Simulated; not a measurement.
# Mn2Cr4O8, a composed functional: a self-consistent calculation at fixed positions

Program: an electronic-structure code (development build), plane waves with its own PAW datasets. The cell is a known structure type with other elements put in, at an estimated volume. It was generated, and needn't be a real material.

## Input

Lengths are in Å, energies in eV and positions fractional. Keys for the starting density, mixing and convergence are left out.

```yaml
crystal:
  lattice:
    - [0.0, 4.27429, 4.27429]
    - [4.27429, 0.0, 4.27429]
    - [4.27429, 4.27429, 0.0]
  atoms:
    - { symbol: Mn, position: [0.0, 0.0, 0.0] }
    - { symbol: Mn, position: [0.25, 0.25, 0.25] }
    - { symbol: Cr, position: [0.625, 0.625, 0.625] }
    - { symbol: Cr, position: [0.125, 0.625, 0.625] }
    - { symbol: Cr, position: [0.625, 0.625, 0.125] }
    - { symbol: Cr, position: [0.625, 0.125, 0.625] }
    - { symbol: O, position: [0.3883, 0.3883, 0.3883] }
    - { symbol: O, position: [0.4149, 0.8617, 0.8617] }
    - { symbol: O, position: [0.3883, 0.3883, 0.8351] }
    - { symbol: O, position: [0.8617, 0.4149, 0.8617] }
    - { symbol: O, position: [0.8351, 0.3883, 0.3883] }
    - { symbol: O, position: [0.8617, 0.8617, 0.8617] }
    - { symbol: O, position: [0.3883, 0.8351, 0.3883] }
    - { symbol: O, position: [0.8617, 0.8617, 0.4149] }
kpoints:
  mp_grid: { grid: [4, 4, 4], shift: [0.0, 0.0, 0.0] }
magnetization:
  spin_polarized: false
scf:
  occupations: { method: methfessel_paxton, width: 0.0198 }
  lower_state_search: "off"
hamiltonian:
  pseudopotentials: { kind: paw }
  xc: { exchange: r2scan, correlation: pbesol }
basis:
  ecutwfc: 500
```

## Result

- Free energy: -25917.5408 eV per cell, -1851.2529 eV per atom (its zero depends on the PAW datasets)
- Energy extrapolated to zero smearing: -25917.5405 eV per cell
- Valence electrons: 134
- k-points at the start of the run: 8
- Spin: not polarised

Electrons near each atom are the smooth valence density's integral over a sphere (radii in Å: Mn 1.40, Cr 1.40, O 0.95). The spheres may overlap, only waves up to 11 Å⁻¹ are summed, and the values aren't ionic charges.

| Atom | Electrons |
|---|---|
| Mn 1 | 14.36 |
| Mn 2 | 14.36 |
| Cr 3 | 13.82 |
| Cr 4 | 13.82 |
| Cr 5 | 13.82 |
| Cr 6 | 13.82 |
| O 7 | 5.74 |
| O 8 | 5.74 |
| O 9 | 5.74 |
| O 10 | 5.74 |
| O 11 | 5.74 |
| O 12 | 5.74 |
| O 13 | 5.74 |
| O 14 | 5.74 |

Long-wave Fourier components of the smooth valence density, as its integral over the cell times exp(-iG·r), in electrons:

| h k l | d, Å | Re | Im |
|---|---|---|---|
| 0 0 1 | 4.936 | -7.67 | 7.67 |
| 0 1 0 | 4.936 | -7.67 | 7.67 |
| 1 0 0 | 4.936 | -7.67 | 7.67 |
| 1 1 1 | 4.936 | -7.67 | -7.67 |
| 1 2 1 | 3.022 | 21.7 | 0.00 |
| 2 1 1 | 3.022 | 21.7 | 0.00 |
| 0 1 -1 | 3.022 | 21.7 | 0.00 |
| 1 0 -1 | 3.022 | 21.7 | 0.00 |
| 1 1 2 | 3.022 | 21.7 | 0.00 |
| 1 -1 0 | 3.022 | 21.7 | 0.00 |
| 0 1 2 | 2.578 | 20.3 | 20.3 |
| 0 2 1 | 2.578 | 20.3 | 20.3 |
| 1 0 2 | 2.578 | 20.3 | 20.3 |
| 1 1 -1 | 2.578 | 20.3 | -20.3 |

This state isn't known to be the ground state.
